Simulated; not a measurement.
# S3, LC-ωPBE: a self-consistent calculation at fixed positions

Program: an electronic-structure code (development build), plane waves with its own PAW datasets. The cell is a known structure type with other elements put in, then strained and with its atoms displaced. It was generated, and needn't be a real material.

## Input

Lengths are in Å, energies in eV and positions fractional. Keys for the starting density, mixing and convergence are left out.

```yaml
crystal:
  lattice:
    - [4.087132, 0.017664, -0.016587]
    - [-2.028264, 3.668458, -0.006231]
    - [-0.01885, -0.01906, 4.82944]
  atoms:
    - { symbol: S, position: [0.268873, 0.002855, 0.116626] }
    - { symbol: S, position: [0.990839, 0.16737, 0.829575] }
    - { symbol: S, position: [0.789014, 0.771723, 0.494197] }
kpoints:
  mp_grid: { grid: [3, 3, 2], shift: [0, 0, 0] }
magnetization:
  spin_polarized: false
scf:
  occupations: { method: gaussian, width: 0.0153 }
hamiltonian:
  pseudopotentials: { kind: paw }
  xc: lc_wpbe
basis:
  ecutwfc: 420
```

## Result

The hybrid ran on the mesh above. Its free energy and density were then corrected to a 5×5×4 mesh, by adding the change that a PBE run showed between the two meshes.

- Free energy: -2708.2280 eV per cell, -902.7427 eV per atom (its zero depends on the PAW datasets)
- Valence electrons: 18
- k-points at the start of the run: 10
- Spin: not polarised

Electrons near each atom are the smooth valence density's integral over a sphere (radii in Å: S 1.32). The spheres may overlap, only waves up to 11 Å⁻¹ are summed, and the values aren't ionic charges.

| Atom | Electrons |
|---|---|
| S 1 | 5.15 |
| S 2 | 5.33 |
| S 3 | 5.10 |

Long-wave Fourier components of the smooth valence density, as its integral over the cell times exp(-iG·r), in electrons:

| h k l | d, Å | Re | Im |
|---|---|---|---|
| 0 0 1 | 4.829 | 0.91 | 0.72 |
| 0 1 0 | 3.677 | 5.34 | 0.38 |
| 1 0 0 | 3.585 | 3.61 | 0.10 |
| 1 -1 0 | 3.560 | 4.24 | -0.65 |
| 0 1 -1 | 2.937 | 0.23 | -2.75 |
| 0 1 1 | 2.915 | 3.85 | -3.98 |
| 1 0 -1 | 2.894 | 1.92 | -6.27 |
| 1 -1 -1 | 2.870 | 1.34 | -1.42 |
| 1 0 1 | 2.864 | -1.18 | -1.60 |
| 1 -1 1 | 2.861 | -5.31 | 0.49 |
| 0 0 2 | 2.415 | 0.94 | -0.12 |
| 1 1 0 | 2.110 | -0.61 | -1.24 |
| 1 -2 0 | 2.095 | -0.53 | -0.80 |
| 2 -1 0 | 2.043 | -0.34 | 1.67 |

This state isn't known to be the ground state.
